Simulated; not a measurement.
# La2Ni2Ag4, r2SCAN: a self-consistent calculation at fixed positions

Program: an electronic-structure code (development build), plane waves with its own PAW datasets. The cell is a known structure type with other elements put in, at an estimated volume. It was generated, and needn't be a real material.

## Input

Lengths are in Å, energies in eV and positions fractional. Keys for the starting density, mixing and convergence are left out.

```yaml
crystal:
  lattice:
    - [4.365292, 0.0, 0.0]
    - [2.182646, -5.320542, 0.0]
    - [0.0, 0.0, -8.634326]
  atoms:
    - { symbol: La, position: [0.44029, 0.11942, 0.75] }
    - { symbol: La, position: [0.55971, 0.88058, 0.25] }
    - { symbol: Ni, position: [0.72661, 0.54678, 0.75] }
    - { symbol: Ni, position: [0.27339, 0.45322, 0.25] }
    - { symbol: Ag, position: [0.1543, 0.6914, 0.9448] }
    - { symbol: Ag, position: [0.8457, 0.3086, 0.4448] }
    - { symbol: Ag, position: [0.8457, 0.3086, 0.0552] }
    - { symbol: Ag, position: [0.1543, 0.6914, 0.5552] }
kpoints:
  mp_grid: { grid: [5, 4, 2], shift: [0.0, 0.5, 0.5] }
magnetization:
  spin_polarized: false
scf:
  occupations: { method: methfessel_paxton, width: 0.0726 }
  lower_state_search: "off"
hamiltonian:
  pseudopotentials: { kind: paw }
  xc: r2scan
basis:
  ecutwfc: 500
```

## Result

- Free energy: -54635.6537 eV per cell, -6829.4567 eV per atom (its zero depends on the PAW datasets)
- Energy extrapolated to zero smearing: -54635.6536 eV per cell
- Valence electrons: 134
- k-points at the start of the run: 10
- Spin: not polarised

Electrons near each atom are the smooth valence density's integral over a sphere (radii in Å: La 1.40, Ni 1.38, Ag 1.40). The spheres may overlap, only waves up to 11 Å⁻¹ are summed, and the values aren't ionic charges.

| Atom | Electrons |
|---|---|
| La 1 | 8.07 |
| La 2 | 8.07 |
| Ni 3 | 17.31 |
| Ni 4 | 17.31 |
| Ag 5 | 17.95 |
| Ag 6 | 17.95 |
| Ag 7 | 17.95 |
| Ag 8 | 17.95 |

Long-wave Fourier components of the smooth valence density, as its integral over the cell times exp(-iG·r), in electrons:

| h k l | d, Å | Re | Im |
|---|---|---|---|
| 0 1 0 | 5.321 | -44.2 | 0.00 |
| 0 1 1 | 4.530 | -20.1 | 0.00 |
| 0 1 -1 | 4.530 | 20.1 | 0.00 |
| 0 0 2 | 4.317 | 3.59 | 0.00 |
| 1 0 0 | 4.039 | 18.7 | 0.00 |
| 1 1 0 | 4.039 | 18.7 | 0.00 |
| 1 0 1 | 3.658 | -9.48 | 0.00 |
| 1 0 -1 | 3.658 | 9.48 | 0.00 |
| 1 1 1 | 3.658 | 9.48 | 0.00 |
| 1 1 -1 | 3.658 | -9.48 | 0.00 |
| 0 1 2 | 3.352 | 5.60 | 0.00 |
| 0 1 -2 | 3.352 | 5.60 | 0.00 |
| 1 0 2 | 2.949 | 32.9 | 0.00 |
| 1 0 -2 | 2.949 | 32.9 | 0.00 |

This state isn't known to be the ground state.
